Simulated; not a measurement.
# SmAl2Si2, r2SCAN: a self-consistent calculation at fixed positions

Program: an electronic-structure code (development build), plane waves with its own PAW datasets. The cell matches entry 1521448 of the Crystallography Open Database, at 1.016 times its volume per atom.

## Input

Lengths are in Å, energies in eV and positions fractional. Keys for the starting density, mixing and convergence are left out.

```yaml
crystal:
  lattice:
    - [4.224414, 0.0, 0.0]
    - [-2.112207, 3.658451, 0.0]
    - [0.0, 0.0, 6.758861]
  atoms:
    - { symbol: Sm, position: [0.0, 0.0, 0.0] }
    - { symbol: Al, position: [0.3333, 0.6667, 0.6418] }
    - { symbol: Al, position: [0.6667, 0.3333, 0.3582] }
    - { symbol: Si, position: [0.3333, 0.6667, 0.2643] }
    - { symbol: Si, position: [0.6667, 0.3333, 0.7357] }
kpoints:
  mp_grid: { grid: [5, 5, 3], shift: [0.0, 0.0, 0.0] }
magnetization:
  spin_polarized: false
scf:
  occupations: { method: tetrahedron }
  lower_state_search: standard
hamiltonian:
  pseudopotentials: { kind: paw }
  xc: r2scan
basis:
  ecutwfc: 500
```

## Result

- Free energy: -10614.3214 eV per cell, -2122.8643 eV per atom (its zero depends on the PAW datasets)
- Valence electrons: 30
- k-points at the start of the run: 24
- Spin: not polarised

Electrons near each atom are the smooth valence density's integral over a sphere (radii in Å: Sm 1.40, Al 1.40, Si 1.40). The spheres may overlap, only waves up to 11 Å⁻¹ are summed, and the values aren't ionic charges.

| Atom | Electrons |
|---|---|
| Sm 1 | 13.71 |
| Al 2 | 2.14 |
| Al 3 | 2.14 |
| Si 4 | 3.52 |
| Si 5 | 3.52 |

Long-wave Fourier components of the smooth valence density, as its integral over the cell times exp(-iG·r), in electrons:

| h k l | d, Å | Re | Im |
|---|---|---|---|
| 0 0 1 | 6.759 | 10.5 | 0.00 |
| 0 1 0 | 3.659 | 7.50 | 0.00 |
| 1 0 0 | 3.659 | 7.50 | 0.00 |
| 1 -1 0 | 3.659 | 7.50 | 0.00 |
| 0 0 2 | 3.379 | 6.34 | 0.00 |
| 1 0 1 | 3.217 | 8.27 | 0.00 |
| 1 0 -1 | 3.217 | 11.2 | 0.00 |
| 0 1 1 | 3.217 | 11.2 | 0.00 |
| 0 1 -1 | 3.217 | 8.27 | 0.00 |
| 1 -1 1 | 3.217 | 11.2 | 0.00 |
| 1 -1 -1 | 3.217 | 8.27 | 0.00 |
| 0 1 2 | 2.482 | 7.57 | 0.00 |
| 0 1 -2 | 2.482 | 7.60 | 0.00 |
| 1 0 2 | 2.482 | 7.60 | 0.00 |

This state isn't known to be the ground state.
